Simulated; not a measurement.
# Sn4, PBE: a self-consistent calculation at fixed positions

Program: an electronic-structure code (development build), plane waves with its own PAW datasets. The cell is disordered. It was generated, and needn't be a real material.

## Input

Lengths are in Å, energies in eV and positions fractional. Keys for the starting density, mixing and convergence are left out.

```yaml
crystal:
  lattice:
    - [6.728214, -0.131768, -0.727174]
    - [0.522496, 5.687145, 0.116894]
    - [0.590237, -1.266311, 5.600286]
  atoms:
    - { symbol: Sn, position: [0.91325, 0.58078, 0.383091] }
    - { symbol: Sn, position: [0.549751, 0.137748, 0.514137] }
    - { symbol: Sn, position: [0.051199, 0.124524, 0.826167] }
    - { symbol: Sn, position: [0.387531, 0.635575, 0.034016] }
kpoints:
  mp_grid: { grid: [3, 3, 3], shift: [0.5, 0.0, 0.0] }
magnetization:
  spin_polarized: false
scf:
  occupations: { method: fermi_dirac }
  lower_state_search: "off"
hamiltonian:
  pseudopotentials: { kind: paw }
  xc: pbe
basis:
  ecutwfc: 420
```

## Result

- Free energy: -24093.0609 eV per cell, -6023.2652 eV per atom (its zero depends on the PAW datasets)
- Energy extrapolated to zero smearing: -24093.0021 eV per cell
- Valence electrons: 56
- k-points at the start of the run: 14
- Spin: not polarised

Electrons near each atom are the smooth valence density's integral over a sphere (radii in Å: Sn 1.40). The spheres may overlap, only waves up to 11 Å⁻¹ are summed, and the values aren't ionic charges.

| Atom | Electrons |
|---|---|
| Sn 1 | 11.91 |
| Sn 2 | 11.91 |
| Sn 3 | 11.91 |
| Sn 4 | 11.90 |

Long-wave Fourier components of the smooth valence density, as its integral over the cell times exp(-iG·r), in electrons:

| h k l | d, Å | Re | Im |
|---|---|---|---|
| 1 0 0 | 6.752 | 1.14 | -1.71 |
| 0 0 1 | 5.667 | -3.51 | 1.10 |
| 0 1 0 | 5.595 | -2.03 | -2.65 |
| 1 1 0 | 4.466 | 0.62 | -1.61 |
| 0 1 -1 | 4.423 | -15.6 | -6.32 |
| 1 0 1 | 4.373 | 4.91 | -11.7 |
| 1 0 -1 | 4.309 | -4.70 | -18.8 |
| 1 -1 0 | 4.165 | -4.45 | 0.50 |
| 1 1 -1 | 3.777 | 15.7 | -21.7 |
| 0 1 1 | 3.650 | 8.07 | 20.7 |
| 1 -1 1 | 3.627 | 8.58 | 31.6 |
| 2 0 0 | 3.376 | 19.7 | 6.08 |
| 1 1 1 | 3.289 | 25.5 | -5.35 |
| 1 -1 -1 | 3.138 | 19.6 | 10.8 |

This state isn't known to be the ground state.
